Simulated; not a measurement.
# Ce2FeCl6Li, PBE: a self-consistent calculation at fixed positions

Program: an electronic-structure code (development build), plane waves with its own PAW datasets. The cell is a known structure type with other elements put in, at an estimated volume. It was generated, and needn't be a real material.

## Input

Lengths are in Å, energies in eV and positions fractional. Keys for the starting density, mixing and convergence are left out.

```yaml
crystal:
  lattice:
    - [0.0, 4.89467706, 4.89467706]
    - [4.89467706, 0.0, 4.89467706]
    - [4.89467706, 4.89467706, 0.0]
  atoms:
    - { symbol: Ce, position: [0.75, 0.75, 0.75] }
    - { symbol: Ce, position: [0.25, 0.25, 0.25] }
    - { symbol: Fe, position: [0.0, 0.0, 0.0] }
    - { symbol: Cl, position: [0.7696, 0.7696, 0.2304] }
    - { symbol: Cl, position: [0.2304, 0.2304, 0.7696] }
    - { symbol: Cl, position: [0.2304, 0.7696, 0.7696] }
    - { symbol: Cl, position: [0.7696, 0.2304, 0.2304] }
    - { symbol: Cl, position: [0.7696, 0.2304, 0.7696] }
    - { symbol: Cl, position: [0.2304, 0.7696, 0.2304] }
    - { symbol: Li, position: [0.5, 0.5, 0.5] }
kpoints:
  mp_grid: { grid: [3, 3, 3], shift: [0.0, 0.0, 0.0] }
magnetization:
  spin_polarized: true
scf:
  occupations: { method: fermi_dirac }
hamiltonian:
  pseudopotentials: { kind: paw }
  xc: pbe
basis:
  ecutwfc: 420
```

## Result

- Free energy: -24325.1723 eV per cell, -2432.5172 eV per atom (its zero depends on the PAW datasets)
- Energy extrapolated to zero smearing: -24324.8893 eV per cell
- Valence electrons: 85
- k-points at the start of the run: 14 (the crystal's symmetry wasn't imposed)
- Spin: collinear
- Total spin moment of the cell: about 0.8 μB

Electrons near each atom are the smooth valence density's integral over a sphere (radii in Å: Ce 1.40, Fe 1.40, Cl 1.28, Li 1.40). The spheres may overlap, only waves up to 11 Å⁻¹ are summed, and the values aren't ionic charges. The spin moments are the program's own, from other spheres that don't overlap.

| Atom | Electrons | Spin moment, μB |
|---|---|---|
| Ce 1 | 9.26 | 1.73 |
| Ce 2 | 9.26 | 1.73 |
| Fe 3 | 16.21 | -2.61 |
| Cl 4 | 6.29 | -0.04 |
| Cl 5 | 6.29 | -0.04 |
| Cl 6 | 6.29 | -0.04 |
| Cl 7 | 6.29 | -0.04 |
| Cl 8 | 6.29 | -0.04 |
| Cl 9 | 6.29 | -0.04 |
| Li 10 | 2.53 | -0.04 |

Long-wave Fourier components of the smooth valence density, as its integral over the cell times exp(-iG·r), in electrons:

| h k l | d, Å | Re | Im |
|---|---|---|---|
| 0 0 1 | 5.652 | 16.2 | 0.00 |
| 0 1 0 | 5.652 | 16.2 | 0.00 |
| 1 0 0 | 5.652 | 16.2 | 0.00 |
| 1 1 1 | 5.652 | 16.2 | 0.00 |
| 0 1 1 | 4.895 | 11.6 | 0.00 |
| 1 0 1 | 4.895 | 11.6 | 0.00 |
| 1 1 0 | 4.895 | 11.6 | 0.00 |
| 1 2 1 | 3.461 | 17.8 | 0.00 |
| 2 1 1 | 3.461 | 17.8 | 0.00 |
| 0 1 -1 | 3.461 | 17.8 | 0.00 |
| 1 0 -1 | 3.461 | 17.8 | 0.00 |
| 1 1 2 | 3.461 | 17.8 | 0.00 |
| 1 -1 0 | 3.461 | 17.8 | 0.00 |
| 0 1 2 | 2.952 | 8.81 | 0.00 |

This state isn't known to be the ground state. An open f shell has many self-consistent states, and a run often ends in a higher one.
